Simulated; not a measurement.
# Nd2S2F2, LDA +U: a self-consistent calculation at fixed positions

Program: an electronic-structure code (development build), plane waves with its own PAW datasets. The cell is a known structure type with other elements put in, at an estimated volume. It was generated, and needn't be a real material.

## Input

Lengths are in Å, energies in eV and positions fractional. Keys for the starting density, mixing and convergence are left out.

```yaml
crystal:
  lattice:
    - [3.958988, 0.0, 0.0]
    - [0.0, 3.958988, 0.0]
    - [0.0, 0.0, 6.8572]
  atoms:
    - { symbol: Nd, position: [0.25, 0.25, 0.23005], spin: 3, spin_axis: [1.0, 0.0, 0.0] }
    - { symbol: Nd, position: [0.75, 0.75, 0.76995], spin: 3, spin_axis: [-0.5, 0.86602, 0.0] }
    - { symbol: S, position: [0.25, 0.25, 0.6504] }
    - { symbol: S, position: [0.75, 0.75, 0.3496] }
    - { symbol: F, position: [0.75, 0.25, 0.0] }
    - { symbol: F, position: [0.25, 0.75, 0.0] }
kpoints:
  mp_grid: { grid: [5, 5, 3], shift: [0.0, 0.0, 0.0] }
magnetization:
  noncollinear: true
  spin_orbit: false
scf:
  occupations: { method: cold, width: 0.0332 }
hamiltonian:
  pseudopotentials: { kind: paw }
  xc: lda
  hubbard:
    projectors: all-electron-ortho-atomic
    sites: [{ species: Nd, l: f, u: 7.93, j: 0.89 }]
basis:
  ecutwfc: 420
```

## Result

- Free energy: -17626.7350 eV per cell, -2937.7892 eV per atom (its zero depends on the PAW datasets)
- Energy extrapolated to zero smearing: -17626.7350 eV per cell
- Valence electrons: 54
- k-points at the start of the run: 50
- Spin: spinor wavefunctions
- Total spin moment of the cell: about (1.5, 2.6, 0.0) μB

Electrons near each atom are the smooth valence density's integral over a sphere (radii in Å: Nd 1.40, S 1.32, F 0.96). The spheres may overlap, only waves up to 11 Å⁻¹ are summed, and the values aren't ionic charges. The spin moments are the program's own, under a smooth weight round each atom that overlaps its neighbours', so an atom can show some of a neighbour's spin and they needn't add up to the total.

| Atom | Electrons | Spin moment (x, y, z), μB |
|---|---|---|
| Nd 1 | 11.35 | 2.81, 0.03, 0.00 |
| Nd 2 | 11.35 | -1.40, 2.44, 0.00 |
| S 3 | 5.39 | 0.00, -0.01, 0.00 |
| S 4 | 5.39 | -0.01, 0.00, 0.00 |
| F 5 | 6.69 | 0.01, 0.01, 0.00 |
| F 6 | 6.69 | 0.01, 0.01, 0.00 |

Eigenvalues of the Hubbard occupation matrices (spin and orbital together):

- Nd 1 4f: 0.00 0.00 0.01 0.01 0.01 0.01 0.01 0.01 0.01 0.01 0.01 1.00 1.00 1.00
- Nd 2 4f: 0.00 0.00 0.01 0.01 0.01 0.01 0.01 0.01 0.01 0.01 0.01 1.00 1.00 1.00

Long-wave Fourier components of the smooth valence density, as its integral over the cell times exp(-iG·r), in electrons:

| h k l | d, Å | Re | Im |
|---|---|---|---|
| 0 0 1 | 6.857 | 10.1 | 0.00 |
| 0 0 2 | 3.429 | -5.07 | 0.00 |
| 0 1 1 | 3.429 | -9.58 | 0.00 |
| 0 1 -1 | 3.429 | 9.58 | 0.00 |
| 1 0 1 | 3.429 | -9.58 | 0.00 |
| 1 0 -1 | 3.429 | 9.58 | 0.00 |
| 1 1 0 | 2.799 | -6.05 | 0.00 |
| 1 -1 0 | 2.799 | 6.05 | 0.00 |
| 0 1 2 | 2.592 | -6.34 | 0.00 |
| 0 1 -2 | 2.592 | 6.34 | 0.00 |
| 1 0 2 | 2.592 | -6.34 | 0.00 |
| 1 0 -2 | 2.592 | 6.34 | 0.00 |
| 1 1 1 | 2.592 | 11.0 | 0.00 |
| 1 1 -1 | 2.592 | 11.0 | 0.00 |

This state isn't known to be the ground state. An open f shell has many self-consistent states, and a run often ends in a higher one.
